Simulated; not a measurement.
# P2Ag2K4, r2SCAN: a self-consistent calculation at fixed positions

Program: an electronic-structure code (development build), plane waves with its own PAW datasets. The cell is strained, with displaced atoms. It was generated, and needn't be a real material.

## Input

Lengths are in Å, energies in eV and positions fractional. Keys for the starting density, mixing and convergence are left out.

```yaml
crystal:
  lattice:
    - [4.734959, 3.814994, 0.075541]
    - [4.702746, -3.77391, 0.098387]
    - [-0.105707, 0.017709, -5.834258]
  atoms:
    - { symbol: P, position: [0.250239, 0.741001, 0.742768] }
    - { symbol: P, position: [0.75597, 0.261148, 0.258099] }
    - { symbol: Ag, position: [0.491756, 0.503861, 0.002851] }
    - { symbol: Ag, position: [0.508628, 0.49636, 0.502243] }
    - { symbol: K, position: [0.704558, 0.968288, 0.742791] }
    - { symbol: K, position: [0.305171, 0.028216, 0.247488] }
    - { symbol: K, position: [0.966752, 0.683017, 0.242413] }
    - { symbol: K, position: [0.026363, 0.307081, 0.749521] }
kpoints:
  mp_grid: { grid: [3, 3, 3], shift: [0.0, 0.0, 0.5] }
magnetization:
  spin_polarized: false
scf:
  occupations: { method: fermi_dirac }
  lower_state_search: "off"
hamiltonian:
  pseudopotentials: { kind: paw }
  xc: r2scan
basis:
  ecutwfc: 500
```

## Result

- Free energy: -22899.4881 eV per cell, -2862.4360 eV per atom (its zero depends on the PAW datasets)
- Energy extrapolated to zero smearing: -22899.4881 eV per cell
- Valence electrons: 84
- k-points at the start of the run: 14
- Spin: not polarised

Electrons near each atom are the smooth valence density's integral over a sphere (radii in Å: P 1.39, Ag 1.40, K 1.40). The spheres may overlap, only waves up to 11 Å⁻¹ are summed, and the values aren't ionic charges.

| Atom | Electrons |
|---|---|
| P 1 | 4.61 |
| P 2 | 4.62 |
| Ag 3 | 18.23 |
| Ag 4 | 18.30 |
| K 5 | 7.86 |
| K 6 | 7.86 |
| K 7 | 7.87 |
| K 8 | 7.87 |

Long-wave Fourier components of the smooth valence density, as the integral over the cell of the density times exp(-iG·r), in electrons:

| h k l | d, Å | Re | Im |
|---|---|---|---|
| 1 0 0 | 5.938 | -23.7 | 0.49 |
| 0 1 0 | 5.888 | -25.4 | 0.01 |
| 0 0 1 | 5.831 | -0.28 | -0.07 |
| 1 1 0 | 4.716 | 25.0 | -0.51 |
| 0 1 -1 | 4.202 | -3.33 | 0.52 |
| 1 0 -1 | 4.199 | 3.69 | -2.31 |
| 1 0 1 | 4.123 | -3.13 | -1.57 |
| 0 1 1 | 4.087 | 2.85 | 1.37 |
| 1 -1 0 | 3.794 | 19.3 | 0.14 |
| 1 1 -1 | 3.734 | 0.56 | 0.10 |
| 1 1 1 | 3.603 | -1.15 | 1.43 |
| 1 -1 1 | 3.189 | -20.8 | 1.92 |
| 1 -1 -1 | 3.171 | 21.0 | 0.94 |
| 2 0 0 | 2.969 | 22.7 | 0.97 |

This state isn't known to be the ground state.
